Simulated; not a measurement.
# Bi2YIO4, r2SCAN: a self-consistent calculation at fixed positions

Program: an electronic-structure code (development build), plane waves with its own PAW datasets. The cell is a slab in vacuum. It was generated, and needn't be a real material.

## Input

Lengths are in Å, energies in eV and positions fractional. Keys for the starting density, mixing and convergence are left out.

```yaml
crystal:
  lattice:
    - [3.980271, 0.0, 0.0]
    - [-0.089773, -3.876784, 0.0]
    - [0.0, 0.0, 23.94358745]
  atoms:
    - { symbol: Bi, position: [0.440455, 0.511202, 0.35500111] }
    - { symbol: Bi, position: [0.37706, 0.459794, 0.55429146] }
    - { symbol: "Y", position: [0.923108, 0.979923, 0.45170642] }
    - { symbol: I, position: [0.880848, 0.985655, 0.6449989] }
    - { symbol: O, position: [0.01307, 0.436639, 0.40254565] }
    - { symbol: O, position: [0.463684, 0.985413, 0.40819277] }
    - { symbol: O, position: [0.932131, 0.520478, 0.51182175] }
    - { symbol: O, position: [0.387134, 0.988474, 0.52810868] }
kpoints:
  mp_grid: { grid: [5, 5, 1], shift: [0.0, 0.5, 0.0] }
magnetization:
  spin_polarized: false
scf:
  occupations: { method: fermi_dirac }
  lower_state_search: "off"
hamiltonian:
  pseudopotentials: { kind: paw }
  xc: r2scan
efield:
  axis: 3
  dipole_correction: true
basis:
  ecutwfc: 500
```

## Result

- Free energy: -38486.1811 eV per cell, -4810.7726 eV per atom (its zero depends on the PAW datasets)
- Energy extrapolated to zero smearing: -38486.1001 eV per cell
- Valence electrons: 82
- k-points at the start of the run: 13
- Spin: not polarised

Electrons near each atom are the smooth valence density's integral over a sphere (radii in Å: Bi 1.40, Y 1.40, I 1.40, O 0.95). The spheres may overlap, only waves up to 11 Å⁻¹ are summed, and the values aren't ionic charges.

| Atom | Electrons |
|---|---|
| Bi 1 | 12.78 |
| Bi 2 | 13.06 |
| Y 3 | 9.01 |
| I 4 | 15.02 |
| O 5 | 5.76 |
| O 6 | 5.74 |
| O 7 | 5.75 |
| O 8 | 5.83 |

Long-wave Fourier components of the smooth valence density, as the integral over the cell of the density times exp(-iG·r), in electrons:

| h k l | d, Å | Re | Im |
|---|---|---|---|
| 0 0 1 | 23.944 | -65.4 | -1.81 |
| 0 0 2 | 11.972 | 27.7 | 2.84 |
| 0 0 3 | 7.981 | 5.48 | -2.37 |
| 0 0 4 | 5.986 | -16.5 | -0.30 |
| 0 0 5 | 4.789 | 7.13 | 5.32 |
| 0 0 6 | 3.991 | 6.80 | -11.5 |
| 1 0 0 | 3.979 | -0.35 | -1.77 |
| 1 0 1 | 3.925 | -6.48 | 12.7 |
| 1 0 -1 | 3.925 | 6.82 | -6.64 |
| 0 1 0 | 3.877 | 0.00 | -0.28 |
| 0 1 1 | 3.827 | 0.40 | 13.1 |
| 0 1 -1 | 3.827 | 0.94 | -11.9 |
| 1 0 2 | 3.776 | 6.20 | -14.0 |
| 1 0 -2 | 3.776 | -5.66 | 3.18 |

This state isn't known to be the ground state.
